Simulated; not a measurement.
# S2CoNa, r2SCAN: a self-consistent calculation at fixed positions

Program: an electronic-structure code (development build), plane waves with its own PAW datasets. The cell is a known structure type with other elements put in, then strained and with its atoms displaced. It was generated, and needn't be a real material.

## Input

Lengths are in Å, energies in eV and positions fractional. Keys for the starting density, mixing and convergence are left out.

```yaml
crystal:
  lattice:
    - [1.77263, 3.124971, -0.002625]
    - [-1.831632, 3.159036, -0.026713]
    - [0.060396, -2.123308, 6.174194]
  atoms:
    - { symbol: S, position: [0.335514, 0.152632, 0.753829] }
    - { symbol: S, position: [0.762326, 0.702229, 0.228555] }
    - { symbol: Co, position: [0.030535, 0.000317, 0.018079] }
    - { symbol: Na, position: [0.545939, 0.509681, 0.489278] }
kpoints:
  mp_grid: { grid: [6, 6, 3], shift: [0.0, 0.5, 0.0] }
magnetization:
  spin_polarized: false
scf:
  occupations: { method: cold, width: 0.1324 }
  lower_state_search: "off"
hamiltonian:
  pseudopotentials: { kind: paw }
  xc: r2scan
basis:
  ecutwfc: 500
```

## Result

- Free energy: -8433.2516 eV per cell, -2108.3129 eV per atom (its zero depends on the PAW datasets)
- Energy extrapolated to zero smearing: -8433.2516 eV per cell
- Valence electrons: 38
- k-points at the start of the run: 54
- Spin: not polarised

Electrons near each atom are the smooth valence density's integral over a sphere (radii in Å: S 1.32, Co 1.39, Na 1.40). The spheres may overlap, only waves up to 11 Å⁻¹ are summed, and the values aren't ionic charges.

| Atom | Electrons |
|---|---|
| S 1 | 5.24 |
| S 2 | 5.34 |
| Co 3 | 16.23 |
| Na 4 | 8.56 |

Long-wave Fourier components of the smooth valence density, as its integral over the cell times exp(-iG·r), in electrons:

| h k l | d, Å | Re | Im |
|---|---|---|---|
| 0 0 1 | 6.164 | 8.16 | -2.23 |
| 1 1 -1 | 3.102 | 6.48 | 1.73 |
| 0 1 0 | 3.099 | 6.74 | 0.80 |
| 0 0 2 | 3.082 | 13.6 | -2.58 |
| 1 0 0 | 3.062 | 4.78 | -0.12 |
| 0 1 -1 | 2.998 | 14.3 | -1.50 |
| 1 1 0 | 2.966 | 13.3 | -5.49 |
| 1 0 -1 | 2.934 | 13.8 | -1.46 |
| 1 1 -2 | 2.609 | 21.0 | -2.36 |
| 0 1 1 | 2.585 | 21.0 | 0.48 |
| 1 0 1 | 2.583 | 20.5 | -5.74 |
| 0 1 -2 | 2.418 | 3.94 | 3.28 |
| 1 1 1 | 2.384 | 4.23 | -1.78 |
| 1 0 -2 | 2.368 | 5.70 | 2.76 |

This state isn't known to be the ground state.
